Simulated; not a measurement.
# Fe2O8Cl2V2, PBE: a self-consistent calculation at fixed positions

Program: an electronic-structure code (development build), plane waves with its own PAW datasets. The cell is a known structure type with other elements put in, at an estimated volume. It was generated, and needn't be a real material.

## Input

Lengths are in Å, energies in eV and positions fractional. Keys for the starting density, mixing and convergence are left out.

```yaml
crystal:
  lattice:
    - [6.65233583, 0.0, 0.0]
    - [0.0, 6.65233583, 0.0]
    - [0.0, 0.0, 5.06391173]
  atoms:
    - { symbol: Fe, position: [0.75, 0.25, 0.0], spin: 4.0 }
    - { symbol: Fe, position: [0.25, 0.75, 0.0], spin: -4.0 }
    - { symbol: O, position: [0.25, 0.9608, 0.2067] }
    - { symbol: O, position: [0.5392, 0.25, 0.2067] }
    - { symbol: O, position: [0.25, 0.5392, 0.2067] }
    - { symbol: O, position: [0.9608, 0.25, 0.2067] }
    - { symbol: O, position: [0.75, 0.0392, 0.7933] }
    - { symbol: O, position: [0.0392, 0.75, 0.7933] }
    - { symbol: O, position: [0.75, 0.4608, 0.7933] }
    - { symbol: O, position: [0.4608, 0.75, 0.7933] }
    - { symbol: Cl, position: [0.25, 0.25, 0.7091] }
    - { symbol: Cl, position: [0.75, 0.75, 0.2909] }
    - { symbol: V, position: [0.25, 0.25, 0.2704], spin: 2.0 }
    - { symbol: V, position: [0.75, 0.75, 0.7296], spin: -2.0 }
  symmetry: { detect: false, time_reversal: true }
kpoints:
  mp_grid: { grid: [3, 3, 4], shift: [0.5, 0.5, 0.5] }
magnetization:
  spin_polarized: true
scf:
  occupations: { method: methfessel_paxton, width: 0.0147 }
  lower_state_search: "off"
hamiltonian:
  pseudopotentials: { kind: paw }
  xc: pbe
basis:
  ecutwfc: 420
```

## Result

- Free energy: -21482.9517 eV per cell, -1534.4965 eV per atom (its zero depends on the PAW datasets)
- Energy extrapolated to zero smearing: -21482.9516 eV per cell
- Valence electrons: 120
- k-points at the start of the run: 18
- Spin: collinear
- Total spin moment of the cell: about -0.5 μB

Electrons near each atom are the smooth valence density's integral over a sphere (radii in Å: Fe 1.40, O 0.95, Cl 1.28, V 1.40). The spheres may overlap, only waves up to 11 Å⁻¹ are summed, and the values aren't ionic charges. The spin moments are the program's own, from other spheres that don't overlap.

| Atom | Electrons | Spin moment, μB |
|---|---|---|
| Fe 1 | 17.41 | 1.93 |
| Fe 2 | 17.40 | -2.17 |
| O 3 | 5.60 | -0.06 |
| O 4 | 5.60 | 0.06 |
| O 5 | 5.60 | -0.06 |
| O 6 | 5.60 | 0.06 |
| O 7 | 5.60 | 0.06 |
| O 8 | 5.60 | -0.06 |
| O 9 | 5.60 | 0.06 |
| O 10 | 5.60 | -0.06 |
| Cl 11 | 6.21 | 0.00 |
| Cl 12 | 6.21 | 0.00 |
| V 13 | 12.66 | -0.10 |
| V 14 | 12.66 | -0.10 |

Long-wave Fourier components of the smooth valence density, as its integral over the cell times exp(-iG·r), in electrons:

| h k l | d, Å | Re | Im |
|---|---|---|---|
| 0 0 1 | 5.064 | 33.4 | 0.00 |
| 1 1 0 | 4.704 | 6.23 | 0.00 |
| 1 -1 0 | 4.704 | -6.23 | 0.00 |
| 0 1 1 | 4.029 | -24.8 | 0.00 |
| 0 1 -1 | 4.029 | 24.8 | 0.00 |
| 1 0 1 | 4.029 | -24.8 | 0.00 |
| 1 0 -1 | 4.029 | 24.8 | 0.00 |
| 1 1 1 | 3.446 | 30.8 | 0.00 |
| 1 1 -1 | 3.446 | 30.8 | 0.00 |
| 1 -1 1 | 3.446 | -30.8 | 0.00 |
| 1 -1 -1 | 3.446 | -30.8 | 0.00 |
| 0 2 0 | 3.326 | -50.8 | 0.00 |
| 2 0 0 | 3.326 | -50.8 | 0.00 |
| 0 2 1 | 2.780 | -18.2 | -0.01 |

This state isn't known to be the ground state.
